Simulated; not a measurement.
# Lu7S2Pd2, r2SCAN: a self-consistent calculation at fixed positions

Program: an electronic-structure code (development build), plane waves with its own PAW datasets. The cell is a known structure type with other elements put in, at an estimated volume. It was generated, and needn't be a real material.

## Input

Lengths are in Å, energies in eV and positions fractional. Keys for the starting density, mixing and convergence are left out.

```yaml
crystal:
  lattice:
    - [-1.858196, 7.267061, 4.520169]
    - [3.716391, 0.0, 0.0]
    - [1.858196, 7.267061, -4.520169]
  atoms:
    - { symbol: Lu, position: [0.0008, 0.0008, 0.9992] }
    - { symbol: S, position: [0.2673, 0.7673, 0.7327] }
    - { symbol: Lu, position: [0.9094, 0.2657, 0.378] }
    - { symbol: Lu, position: [0.622, 0.2657, 0.0906] }
    - { symbol: Pd, position: [0.696, 0.9325, 0.831] }
    - { symbol: Pd, position: [0.169, 0.9325, 0.304] }
    - { symbol: Lu, position: [0.3102, 0.6267, 0.0568] }
    - { symbol: Lu, position: [0.9432, 0.6267, 0.6898] }
    - { symbol: Lu, position: [0.2868, 0.4172, 0.4524] }
    - { symbol: Lu, position: [0.5476, 0.4172, 0.7132] }
    - { symbol: S, position: [0.6611, 0.6611, 0.3389] }
kpoints:
  mp_grid: { grid: [3, 5, 3], shift: [0.0, 0.0, 0.0] }
magnetization:
  spin_polarized: false
scf:
  occupations: { method: fermi_dirac }
  lower_state_search: "off"
hamiltonian:
  pseudopotentials: { kind: paw }
  xc: r2scan
basis:
  ecutwfc: 500
```

## Result

- Free energy: -119000.3173 eV per cell, -10818.2107 eV per atom (its zero depends on the PAW datasets)
- Energy extrapolated to zero smearing: -119000.1915 eV per cell
- Valence electrons: 223
- k-points at the start of the run: 16
- Spin: not polarised

Electrons near each atom are the smooth valence density's integral over a sphere (radii in Å: Lu 1.40, S 1.32, Pd 1.40). The spheres may overlap, only waves up to 11 Å⁻¹ are summed, and the values aren't ionic charges.

| Atom | Electrons |
|---|---|
| Lu 1 | 22.74 |
| S 2 | 5.37 |
| Lu 3 | 22.88 |
| Lu 4 | 22.88 |
| Pd 5 | 17.68 |
| Pd 6 | 17.68 |
| Lu 7 | 23.02 |
| Lu 8 | 23.02 |
| Lu 9 | 22.93 |
| Lu 10 | 22.93 |
| S 11 | 5.36 |

Long-wave Fourier components of the smooth valence density, as its integral over the cell times exp(-iG·r), in electrons:

| h k l | d, Å | Re | Im |
|---|---|---|---|
| 0 0 1 | 7.676 | 11.0 | 0.30 |
| 1 0 0 | 7.676 | 11.0 | -0.30 |
| 1 0 1 | 7.267 | -44.3 | 0.00 |
| 1 0 -1 | 4.520 | 13.8 | 21.5 |
| 2 0 1 | 4.270 | 7.72 | 2.96 |
| 1 0 2 | 4.270 | 7.72 | -2.96 |
| 0 0 2 | 3.838 | 4.53 | 0.94 |
| 2 0 0 | 3.838 | 4.53 | -0.94 |
| 2 0 2 | 3.634 | -24.1 | 0.00 |
| 0 1 1 | 3.600 | 8.08 | 0.00 |
| 1 -1 0 | 3.600 | 8.08 | 0.00 |
| 0 1 0 | 3.437 | -21.0 | -12.3 |
| 1 -1 -1 | 3.437 | -21.0 | -12.3 |
| 0 1 2 | 3.107 | 14.0 | 12.2 |

This state isn't known to be the ground state.
